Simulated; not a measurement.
# Cs2TiCl6, r2SCAN: a self-consistent calculation at fixed positions

Program: an electronic-structure code (development build), plane waves with its own PAW datasets. The cell is a known structure type with other elements put in, then strained and with its atoms displaced. It was generated, and needn't be a real material.

## Input

Lengths are in Å, energies in eV and positions fractional. Keys for the starting density, mixing and convergence are left out.

```yaml
crystal:
  lattice:
    - [-0.003029, 5.127516, 5.181313]
    - [5.164346, 0.00617, 5.172114]
    - [5.169899, 5.123871, 0.000616]
  atoms:
    - { symbol: Cs, position: [0.291826, 0.250932, 0.229038] }
    - { symbol: Cs, position: [0.724778, 0.759931, 0.771399] }
    - { symbol: Ti, position: [0.983567, 0.987738, 0.001504] }
    - { symbol: Cl, position: [0.23837, 0.774275, 0.249331] }
    - { symbol: Cl, position: [0.227473, 0.81199, 0.789351] }
    - { symbol: Cl, position: [0.739882, 0.271088, 0.753369] }
    - { symbol: Cl, position: [0.787017, 0.192859, 0.242116] }
    - { symbol: Cl, position: [0.234943, 0.171491, 0.792803] }
    - { symbol: Cl, position: [0.793471, 0.7604, 0.196795] }
kpoints:
  mp_grid: { grid: [3, 3, 3], shift: [0.5, 0.0, 0.0] }
magnetization:
  spin_polarized: false
scf:
  occupations: { method: fermi_dirac, width: 0.0182 }
  lower_state_search: "off"
hamiltonian:
  pseudopotentials: { kind: paw }
  xc: r2scan
basis:
  ecutwfc: 500
```

## Result

- Free energy: -20395.0063 eV per cell, -2266.1118 eV per atom (its zero depends on the PAW datasets)
- Energy extrapolated to zero smearing: -20395.0063 eV per cell
- Valence electrons: 72
- k-points at the start of the run: 14
- Spin: not polarised

Electrons near each atom are the smooth valence density's integral over a sphere (radii in Å: Cs 1.40, Ti 1.40, Cl 1.28). The spheres may overlap, only waves up to 11 Å⁻¹ are summed, and the values aren't ionic charges.

| Atom | Electrons |
|---|---|
| Cs 1 | 6.68 |
| Cs 2 | 6.69 |
| Ti 3 | 11.45 |
| Cl 4 | 6.21 |
| Cl 5 | 6.42 |
| Cl 6 | 6.21 |
| Cl 7 | 6.27 |
| Cl 8 | 6.32 |
| Cl 9 | 6.31 |

Long-wave Fourier components of the smooth valence density, as the integral over the cell of the density times exp(-iG·r), in electrons:

| h k l | d, Å | Re | Im |
|---|---|---|---|
| 1 0 0 | 5.959 | 11.7 | 0.85 |
| 1 1 1 | 5.955 | 16.4 | 1.12 |
| 0 0 1 | 5.954 | 17.2 | -0.20 |
| 0 1 0 | 5.945 | 18.0 | 1.26 |
| 1 1 0 | 5.176 | 10.2 | 0.01 |
| 0 1 1 | 5.169 | 10.4 | 3.18 |
| 1 0 1 | 5.123 | 8.62 | -1.36 |
| 1 0 -1 | 3.661 | 8.68 | 1.67 |
| 1 2 1 | 3.655 | 10.8 | -2.74 |
| 2 1 1 | 3.645 | 7.08 | -1.08 |
| 1 1 2 | 3.639 | 8.42 | 5.03 |
| 0 1 -1 | 3.638 | 8.82 | 1.03 |
| 1 -1 0 | 3.638 | 8.39 | -4.19 |
| 2 1 0 | 3.121 | 4.96 | 1.58 |

This state isn't known to be the ground state.
